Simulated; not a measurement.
# CoCl2, PBE with spin-orbit coupling: a self-consistent calculation at fixed positions

Program: an electronic-structure code (development build), plane waves with its own PAW datasets. The cell is a known structure type with other elements put in, then strained and with its atoms displaced. It was generated, and needn't be a real material.

## Input

Lengths are in Å, energies in eV and positions fractional. Keys for the starting density, mixing and convergence are left out.

```yaml
crystal:
  lattice:
    - [3.50551, -0.03607, -0.024746]
    - [-1.783993, 3.116166, 0.052573]
    - [-0.040807, 0.076544, 5.867494]
  atoms:
    - { symbol: Co, position: [0.959795, 0.991881, 0.005354], spin: 3, spin_axis: [0.99992, -0.01029, -0.00706] }
    - { symbol: Cl, position: [0.669669, 0.354754, 0.21912] }
    - { symbol: Cl, position: [0.322254, 0.680707, 0.775255] }
kpoints:
  mp_grid: { grid: [6, 6, 3], shift: [0.5, 0.0, 0.0] }
magnetization:
  noncollinear: true
  spin_orbit: true
scf:
  occupations: { method: fermi_dirac }
hamiltonian:
  pseudopotentials: { kind: paw_fr }
  xc: pbe
basis:
  ecutwfc: 420
```

## Result

- Free energy: -7287.0935 eV per cell, -2429.0312 eV per atom (its zero depends on the PAW datasets)
- Energy extrapolated to zero smearing: -7287.0617 eV per cell
- Valence electrons: 31
- k-points at the start of the run: 108
- Spin: spinor wavefunctions
- Total spin moment of the cell: about (1.3, 0.8, 2.5) μB

Electrons near each atom are the smooth valence density's integral over a sphere (radii in Å: Co 1.39, Cl 1.28). The spheres may overlap, only waves up to 11 Å⁻¹ are summed, and the values aren't ionic charges. The spin moments are the program's own, under a smooth weight round each atom that overlaps its neighbours', so an atom can show some of a neighbour's spin and they needn't add up to the total.

| Atom | Electrons | Spin moment (x, y, z), μB |
|---|---|---|
| Co 1 | 16.27 | 1.07, 0.66, 2.05 |
| Cl 2 | 6.28 | 0.09, 0.06, 0.18 |
| Cl 3 | 6.25 | 0.09, 0.06, 0.17 |

Long-wave Fourier components of the smooth valence density, as its integral over the cell times exp(-iG·r), in electrons:

| h k l | d, Å | Re | Im |
|---|---|---|---|
| 0 0 1 | 5.866 | 17.4 | -0.47 |
| 0 1 0 | 3.097 | 8.82 | 1.07 |
| 1 -1 0 | 3.077 | 8.61 | 2.01 |
| 1 0 0 | 3.024 | 8.82 | 3.05 |
| 0 0 2 | 2.933 | 6.05 | -1.06 |
| 0 1 1 | 2.768 | 6.19 | 0.77 |
| 1 -1 -1 | 2.753 | 16.1 | 3.32 |
| 0 1 -1 | 2.710 | 16.1 | 0.44 |
| 1 -1 1 | 2.697 | 6.14 | 1.12 |
| 1 0 1 | 2.689 | 16.1 | 2.76 |
| 1 0 -1 | 2.687 | 5.66 | 3.30 |
| 0 1 2 | 2.157 | 10.8 | -0.20 |
| 1 -1 -2 | 2.150 | 12.6 | 3.00 |
| 1 0 2 | 2.106 | 12.3 | 2.01 |

This state isn't known to be the ground state.
